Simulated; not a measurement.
# B2Pr, PBE: a self-consistent calculation at fixed positions

Program: an electronic-structure code (development build), plane waves with its own PAW datasets. The cell is a known structure type with other elements put in, then strained and with its atoms displaced. It was generated, and needn't be a real material.

## Input

Lengths are in Å, energies in eV and positions fractional. Keys for the starting density, mixing and convergence are left out.

```yaml
crystal:
  lattice:
    - [3.326438, 0.02869, 0.086913]
    - [-1.638373, 2.761982, -0.111772]
    - [0.110766, -0.100532, 4.213688]
  atoms:
    - { symbol: B, position: [0.315452, 0.641773, 0.490873] }
    - { symbol: B, position: [0.695826, 0.317037, 0.553837] }
    - { symbol: Pr, position: [0.941826, 0.889896, 0.987696] }
kpoints:
  mp_grid: { grid: [6, 6, 4], shift: [0.0, 0.0, 0.5] }
magnetization:
  spin_polarized: false
scf:
  occupations: { method: fermi_dirac }
  lower_state_search: "off"
hamiltonian:
  pseudopotentials: { kind: paw }
  xc: pbe
basis:
  ecutwfc: 420
```

## Result

- Free energy: -7246.8500 eV per cell, -2415.6167 eV per atom (its zero depends on the PAW datasets)
- Energy extrapolated to zero smearing: -7246.7407 eV per cell
- Valence electrons: 19
- k-points at the start of the run: 72
- Spin: not polarised

Electrons near each atom are the smooth valence density's integral over a sphere (radii in Å: B 1.15, Pr 1.40). The spheres may overlap, only waves up to 11 Å⁻¹ are summed, and the values aren't ionic charges.

| Atom | Electrons |
|---|---|
| B 1 | 2.90 |
| B 2 | 2.98 |
| Pr 3 | 10.71 |

Long-wave Fourier components of the smooth valence density, as its integral over the cell times exp(-iG·r), in electrons:

| h k l | d, Å | Re | Im |
|---|---|---|---|
| 0 0 1 | 4.205 | 4.19 | 1.23 |
| 1 0 0 | 2.875 | 3.91 | 1.92 |
| 1 -1 0 | 2.826 | 3.26 | -1.38 |
| 0 1 0 | 2.773 | 2.47 | 2.99 |
| 1 -1 1 | 2.426 | 5.08 | -1.36 |
| 1 0 1 | 2.396 | 3.62 | 1.52 |
| 0 1 -1 | 2.369 | 3.53 | 2.27 |
| 1 0 -1 | 2.351 | 4.35 | 1.09 |
| 1 -1 -1 | 2.273 | 3.66 | -1.27 |
| 0 1 1 | 2.265 | 3.39 | 2.22 |
| 0 0 2 | 2.103 | 3.60 | 0.10 |
| 1 -1 2 | 1.747 | 1.03 | -0.04 |
| 0 1 -2 | 1.717 | 1.09 | 0.63 |
| 1 0 2 | 1.714 | 1.19 | 0.62 |

This state isn't known to be the ground state.
